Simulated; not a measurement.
# SmPd2Ga2, PBE: a self-consistent calculation at fixed positions

Program: an electronic-structure code (development build), plane waves with its own PAW datasets. The cell is strained, with displaced atoms. It was generated, and needn't be a real material.

## Input

Lengths are in Å, energies in eV and positions fractional. Keys for the starting density, mixing and convergence are left out.

```yaml
crystal:
  lattice:
    - [0.002316, 4.280369, 0.032879]
    - [4.273148, 0.002316, 0.028604]
    - [2.102413, 2.100744, -5.2529]
  atoms:
    - { symbol: Sm, position: [0.889254, 0.9612, 0.058323] }
    - { symbol: Pd, position: [0.767074, 0.170143, 0.478313] }
    - { symbol: Pd, position: [0.239526, 0.706056, 0.499869] }
    - { symbol: Ga, position: [0.447758, 0.338475, 0.240536] }
    - { symbol: Ga, position: [0.667769, 0.612569, 0.759005] }
kpoints:
  mp_grid: { grid: [5, 5, 4], shift: [0.5, 0.5, 0.0] }
magnetization:
  spin_polarized: true
scf:
  occupations: { method: fermi_dirac }
hamiltonian:
  pseudopotentials: { kind: paw }
  xc: pbe
basis:
  ecutwfc: 420
```

## Result

- Free energy: -29758.3864 eV per cell, -5951.6773 eV per atom (its zero depends on the PAW datasets)
- Energy extrapolated to zero smearing: -29758.2355 eV per cell
- Valence electrons: 78
- k-points at the start of the run: 51
- Spin: collinear
- Total spin moment of the cell: about 6.0 μB

Electrons near each atom are the smooth valence density's integral over a sphere (radii in Å: Sm 1.40, Pd 1.40, Ga 1.40). The spheres may overlap, only waves up to 11 Å⁻¹ are summed, and the values aren't ionic charges. The spin moments are the program's own, from other spheres that don't overlap.

| Atom | Electrons | Spin moment, μB |
|---|---|---|
| Sm 1 | 13.83 | 5.49 |
| Pd 2 | 17.48 | 0.02 |
| Pd 3 | 17.42 | 0.01 |
| Ga 4 | 12.53 | 0.01 |
| Ga 5 | 12.34 | 0.01 |

Long-wave Fourier components of the smooth valence density, as its integral over the cell times exp(-iG·r), in electrons:

| h k l | d, Å | Re | Im |
|---|---|---|---|
| 0 0 1 | 5.283 | -17.7 | -6.70 |
| 1 0 0 | 3.988 | -4.18 | 12.7 |
| 0 1 0 | 3.980 | 0.16 | 1.73 |
| 1 0 1 | 3.946 | -3.39 | 8.54 |
| 0 1 1 | 3.943 | -9.97 | -6.10 |
| 1 1 1 | 3.025 | 4.05 | -8.96 |
| 1 -1 0 | 3.022 | 2.40 | 4.07 |
| 1 0 -1 | 2.740 | 10.0 | 3.64 |
| 0 1 -1 | 2.736 | 17.8 | 6.09 |
| 0 1 2 | 2.700 | 20.8 | 0.43 |
| 1 0 2 | 2.699 | 17.8 | -4.54 |
| 1 1 0 | 2.649 | 24.3 | 13.7 |
| 0 0 2 | 2.641 | 9.30 | -2.35 |
| 1 -1 -1 | 2.625 | 26.2 | -5.55 |

This state isn't known to be the ground state. An open f shell has many self-consistent states, and a run often ends in a higher one.
